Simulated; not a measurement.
# S2Zn2Sn2, r2SCAN: a self-consistent calculation at fixed positions

Program: an electronic-structure code (development build), plane waves with its own PAW datasets. The cell is a known structure type with other elements put in, then strained and with its atoms displaced. It was generated, and needn't be a real material.

## Input

Lengths are in Å, energies in eV and positions fractional. Keys for the starting density, mixing and convergence are left out.

```yaml
crystal:
  lattice:
    - [4.598797, 0.025831, 0.070914]
    - [-2.277028, 3.981647, -0.121789]
    - [0.116204, -0.163356, 7.377909]
  atoms:
    - { symbol: S, position: [0.031223, 0.992478, 0.238414] }
    - { symbol: S, position: [0.025442, 0.993998, 0.745965] }
    - { symbol: Zn, position: [0.335885, 0.629912, 0.043904] }
    - { symbol: Zn, position: [0.652597, 0.332282, 0.57988] }
    - { symbol: Sn, position: [0.317021, 0.668084, 0.491873] }
    - { symbol: Sn, position: [0.67231, 0.34264, 0.954169] }
kpoints:
  mp_grid: { grid: [5, 5, 3], shift: [0.0, 0.5, 0.0] }
magnetization:
  spin_polarized: false
scf:
  occupations: { method: cold, width: 0.0393 }
  lower_state_search: "off"
hamiltonian:
  pseudopotentials: { kind: paw }
  xc: r2scan
basis:
  ecutwfc: 500
```

## Result

- Free energy: -20538.7057 eV per cell, -3423.1176 eV per atom (its zero depends on the PAW datasets)
- Energy extrapolated to zero smearing: -20538.7058 eV per cell
- Valence electrons: 64
- k-points at the start of the run: 38
- Spin: not polarised

Electrons near each atom are the smooth valence density's integral over a sphere (radii in Å: S 1.32, Zn 1.40, Sn 1.40). The spheres may overlap, only waves up to 11 Å⁻¹ are summed, and the values aren't ionic charges.

| Atom | Electrons |
|---|---|
| S 1 | 5.09 |
| S 2 | 5.14 |
| Zn 3 | 11.09 |
| Zn 4 | 11.16 |
| Sn 5 | 12.03 |
| Sn 6 | 12.12 |

Long-wave Fourier components of the smooth valence density, as its integral over the cell times exp(-iG·r), in electrons:

| h k l | d, Å | Re | Im |
|---|---|---|---|
| 0 0 1 | 7.370 | 0.71 | 5.22 |
| 1 0 0 | 4.005 | -11.6 | -1.97 |
| 0 1 0 | 3.991 | -14.0 | -0.72 |
| 1 -1 0 | 3.963 | -9.81 | -1.83 |
| 0 0 2 | 3.685 | 23.4 | -7.24 |
| 0 1 -1 | 3.576 | -10.5 | -0.27 |
| 1 -1 1 | 3.564 | 11.3 | -1.62 |
| 1 0 1 | 3.527 | -8.70 | -0.30 |
| 1 0 -1 | 3.511 | 8.32 | 4.19 |
| 0 1 1 | 3.447 | 5.84 | -3.47 |
| 1 -1 -1 | 3.421 | -6.26 | 2.80 |
| 0 1 -2 | 2.769 | -18.4 | -0.83 |
| 1 -1 2 | 2.767 | -14.7 | 5.44 |
| 1 0 2 | 2.719 | -17.1 | 0.56 |

This state isn't known to be the ground state.
